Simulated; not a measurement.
# Se4SnCdCu2, PBE with spin-orbit coupling: a self-consistent calculation at fixed positions

Program: an electronic-structure code (development build), plane waves with its own PAW datasets. The cell matches entry 1531985 of the Crystallography Open Database, at 1.046 times its volume per atom.

## Input

Lengths are in Å, energies in eV and positions fractional. Keys for the starting density, mixing and convergence are left out.

```yaml
crystal:
  lattice:
    - [0.0, 5.921019, 0.0]
    - [5.921019, 0.0, 0.0]
    - [2.96051, 2.96051, -5.787297]
  atoms:
    - { symbol: Se, position: [0.39975, 0.39975, 0.7247] }
    - { symbol: Se, position: [0.60025, 0.12445, 0.2753] }
    - { symbol: Se, position: [0.87555, 0.87555, 0.7247] }
    - { symbol: Se, position: [0.12445, 0.60025, 0.2753] }
    - { symbol: Sn, position: [0.5, 0.5, 0.0] }
    - { symbol: Cd, position: [0.0, 0.0, 0.0] }
    - { symbol: Cu, position: [0.75, 0.25, 0.5], spin: 1, spin_axis: [0.41446, 0.41446, -0.81021] }
    - { symbol: Cu, position: [0.25, 0.75, 0.5], spin: 1, spin_axis: [0.41446, 0.41446, -0.81021] }
kpoints:
  mp_grid: { grid: [4, 4, 3], shift: [0.0, 0.0, 0.5] }
magnetization:
  noncollinear: true
  spin_orbit: true
scf:
  occupations: { method: fermi_dirac, width: 0.1282 }
hamiltonian:
  pseudopotentials: { kind: paw_fr }
  xc: pbe
basis:
  ecutwfc: 420
```

## Result

- Free energy: -49414.4355 eV per cell, -6176.8044 eV per atom (its zero depends on the PAW datasets)
- Energy extrapolated to zero smearing: -49414.4237 eV per cell
- Valence electrons: 136
- k-points at the start of the run: 26
- Spin: spinor wavefunctions, with every site's spin moment under 0.01 μB

Electrons near each atom are the smooth valence density's integral over a sphere (radii in Å: Se 1.40, Sn 1.40, Cd 1.40, Cu 1.40). The spheres may overlap, only waves up to 11 Å⁻¹ are summed, and the values aren't ionic charges.

| Atom | Electrons |
|---|---|
| Se 1 | 15.11 |
| Se 2 | 15.11 |
| Se 3 | 15.11 |
| Se 4 | 15.11 |
| Sn 5 | 12.34 |
| Cd 6 | 18.67 |
| Cu 7 | 18.55 |
| Cu 8 | 18.55 |

Long-wave Fourier components of the smooth valence density, as its integral over the cell times exp(-iG·r), in electrons:

| h k l | d, Å | Re | Im |
|---|---|---|---|
| 0 0 1 | 5.787 | -14.7 | 0.00 |
| 0 1 1 | 5.271 | 3.22 | 0.00 |
| 1 0 1 | 5.271 | 3.22 | 0.00 |
| 0 1 0 | 5.271 | 3.22 | 0.00 |
| 1 0 0 | 5.271 | 3.22 | 0.00 |
| 1 -1 0 | 4.187 | -6.45 | 0.00 |
| 1 1 1 | 4.187 | -6.45 | 0.00 |
| 1 1 2 | 3.392 | 54.0 | -46.0 |
| 1 -1 1 | 3.392 | 54.0 | 46.0 |
| 1 -1 -1 | 3.392 | 54.0 | -46.0 |
| 1 1 0 | 3.392 | 54.0 | 46.0 |
| 0 1 2 | 3.232 | 8.51 | 0.00 |
| 1 0 2 | 3.232 | 8.51 | 0.00 |
| 0 1 -1 | 3.232 | 8.51 | 0.00 |

This state isn't known to be the ground state.
